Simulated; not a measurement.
# YPd2Sn, r2SCAN: a self-consistent calculation at fixed positions

Program: an electronic-structure code (development build), plane waves with its own PAW datasets. The cell matches entry 1523933 of the Crystallography Open Database, at 1.040 times its volume per atom.

## Input

Lengths are in Å, energies in eV and positions fractional. Keys for the starting density, mixing and convergence are left out.

```yaml
crystal:
  lattice:
    - [0.0, 3.4039919, 3.4039919]
    - [3.4039919, 0.0, 3.4039919]
    - [3.4039919, 3.4039919, 0.0]
  atoms:
    - { symbol: "Y", position: [0.5, 0.5, 0.5] }
    - { symbol: Pd, position: [0.25, 0.25, 0.25] }
    - { symbol: Pd, position: [0.75, 0.75, 0.75] }
    - { symbol: Sn, position: [0.0, 0.0, 0.0] }
kpoints:
  mp_grid: { grid: [5, 5, 5], shift: [0.0, 0.0, 0.0] }
magnetization:
  spin_polarized: false
scf:
  occupations: { method: fermi_dirac }
  lower_state_search: "off"
hamiltonian:
  pseudopotentials: { kind: paw }
  xc: r2scan
basis:
  ecutwfc: 500
```

## Result

- Free energy: -23873.4306 eV per cell, -5968.3576 eV per atom (its zero depends on the PAW datasets)
- Energy extrapolated to zero smearing: -23873.3983 eV per cell
- Valence electrons: 61
- k-points at the start of the run: 10
- Spin: not polarised

Electrons near each atom are the smooth valence density's integral over a sphere (radii in Å: Y 1.40, Pd 1.40, Sn 1.40). The spheres may overlap, only waves up to 11 Å⁻¹ are summed, and the values aren't ionic charges.

| Atom | Electrons |
|---|---|
| Y 1 | 8.89 |
| Pd 2 | 17.33 |
| Pd 3 | 17.33 |
| Sn 4 | 12.28 |

Long-wave Fourier components of the smooth valence density, as its integral over the cell times exp(-iG·r), in electrons:

| h k l | d, Å | Re | Im |
|---|---|---|---|
| 0 0 1 | 3.931 | 3.14 | 0.00 |
| 0 1 0 | 3.931 | 3.14 | 0.00 |
| 1 0 0 | 3.931 | 3.14 | 0.00 |
| 1 1 1 | 3.931 | 3.14 | 0.00 |
| 0 1 1 | 3.404 | -10.6 | 0.00 |
| 1 0 1 | 3.404 | -10.6 | 0.00 |
| 1 1 0 | 3.404 | -10.6 | 0.00 |
| 0 1 -1 | 2.407 | 29.3 | 0.00 |
| 1 0 -1 | 2.407 | 29.3 | 0.00 |
| 1 1 2 | 2.407 | 29.3 | 0.00 |
| 1 2 1 | 2.407 | 29.3 | 0.00 |
| 1 -1 0 | 2.407 | 29.3 | 0.00 |
| 2 1 1 | 2.407 | 29.3 | 0.00 |
| 0 1 2 | 2.053 | 2.40 | 0.00 |

This state isn't known to be the ground state.
